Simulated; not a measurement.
# Li2Mn2Br2O8, a composed functional: a self-consistent calculation at fixed positions

Program: an electronic-structure code (development build), plane waves with its own PAW datasets. The cell is a known structure type with other elements put in, at an estimated volume. It was generated, and needn't be a real material.

## Input

Lengths are in Å, energies in eV and positions fractional. Keys for the starting density, mixing and convergence are left out.

```yaml
crystal:
  lattice:
    - [3.10393879, 4.70749666, 0.0]
    - [3.10393879, -4.70749666, 0.0]
    - [0.0, 0.0, -6.85289824]
  atoms:
    - { symbol: Li, position: [0.6637, 0.3363, 0.75] }
    - { symbol: Li, position: [0.3363, 0.6637, 0.25] }
    - { symbol: Mn, position: [0.0, 0.0, 0.0] }
    - { symbol: Mn, position: [0.0, 0.0, 0.5] }
    - { symbol: Br, position: [0.35663, 0.64337, 0.75] }
    - { symbol: Br, position: [0.64337, 0.35663, 0.25] }
    - { symbol: O, position: [0.72025, 0.76075, 0.75] }
    - { symbol: O, position: [0.27975, 0.23925, 0.25] }
    - { symbol: O, position: [0.76075, 0.72025, 0.25] }
    - { symbol: O, position: [0.23925, 0.27975, 0.75] }
    - { symbol: O, position: [0.246, 0.754, 0.96772] }
    - { symbol: O, position: [0.754, 0.246, 0.46772] }
    - { symbol: O, position: [0.754, 0.246, 0.03228] }
    - { symbol: O, position: [0.246, 0.754, 0.53228] }
kpoints:
  mp_grid: { grid: [4, 4, 3], shift: [0.5, 0.5, 0.0] }
magnetization:
  spin_polarized: false
scf:
  occupations: { method: fermi_dirac, width: 0.1421 }
  lower_state_search: "off"
hamiltonian:
  pseudopotentials: { kind: paw }
  xc: { exchange: r2scan, correlation: pbesol }
basis:
  ecutwfc: 500
```

## Result

- Free energy: -18362.1568 eV per cell, -1311.5826 eV per atom (its zero depends on the PAW datasets)
- Energy extrapolated to zero smearing: -18361.8269 eV per cell
- Valence electrons: 98
- k-points at the start of the run: 12
- Spin: not polarised

Electrons near each atom are the smooth valence density's integral over a sphere (radii in Å: Li 1.40, Mn 1.40, Br 1.40, O 0.95). The spheres may overlap, only waves up to 11 Å⁻¹ are summed, and the values aren't ionic charges.

| Atom | Electrons |
|---|---|
| Li 1 | 2.70 |
| Li 2 | 2.70 |
| Mn 3 | 13.73 |
| Mn 4 | 13.73 |
| Br 5 | 7.01 |
| Br 6 | 7.01 |
| O 7 | 5.61 |
| O 8 | 5.61 |
| O 9 | 5.61 |
| O 10 | 5.61 |
| O 11 | 5.63 |
| O 12 | 5.63 |
| O 13 | 5.63 |
| O 14 | 5.63 |

Long-wave Fourier components of the smooth valence density, as its integral over the cell times exp(-iG·r), in electrons:

| h k l | d, Å | Re | Im |
|---|---|---|---|
| 0 1 0 | 5.183 | 16.7 | 0.00 |
| 1 0 0 | 5.183 | 16.7 | 0.00 |
| 1 -1 0 | 4.707 | 20.2 | 0.00 |
| 0 1 1 | 4.134 | -6.81 | 0.00 |
| 0 1 -1 | 4.134 | 6.81 | 0.00 |
| 1 0 1 | 4.134 | 6.81 | 0.00 |
| 1 0 -1 | 4.134 | -6.81 | 0.00 |
| 1 -1 1 | 3.880 | -8.26 | 0.00 |
| 1 -1 -1 | 3.880 | 8.26 | 0.00 |
| 0 0 2 | 3.426 | 10.7 | 0.00 |
| 1 1 0 | 3.104 | 29.8 | 0.00 |
| 0 1 2 | 2.858 | 26.1 | 0.00 |
| 0 1 -2 | 2.858 | 26.1 | 0.00 |
| 1 0 2 | 2.858 | 26.1 | 0.00 |

This state isn't known to be the ground state.
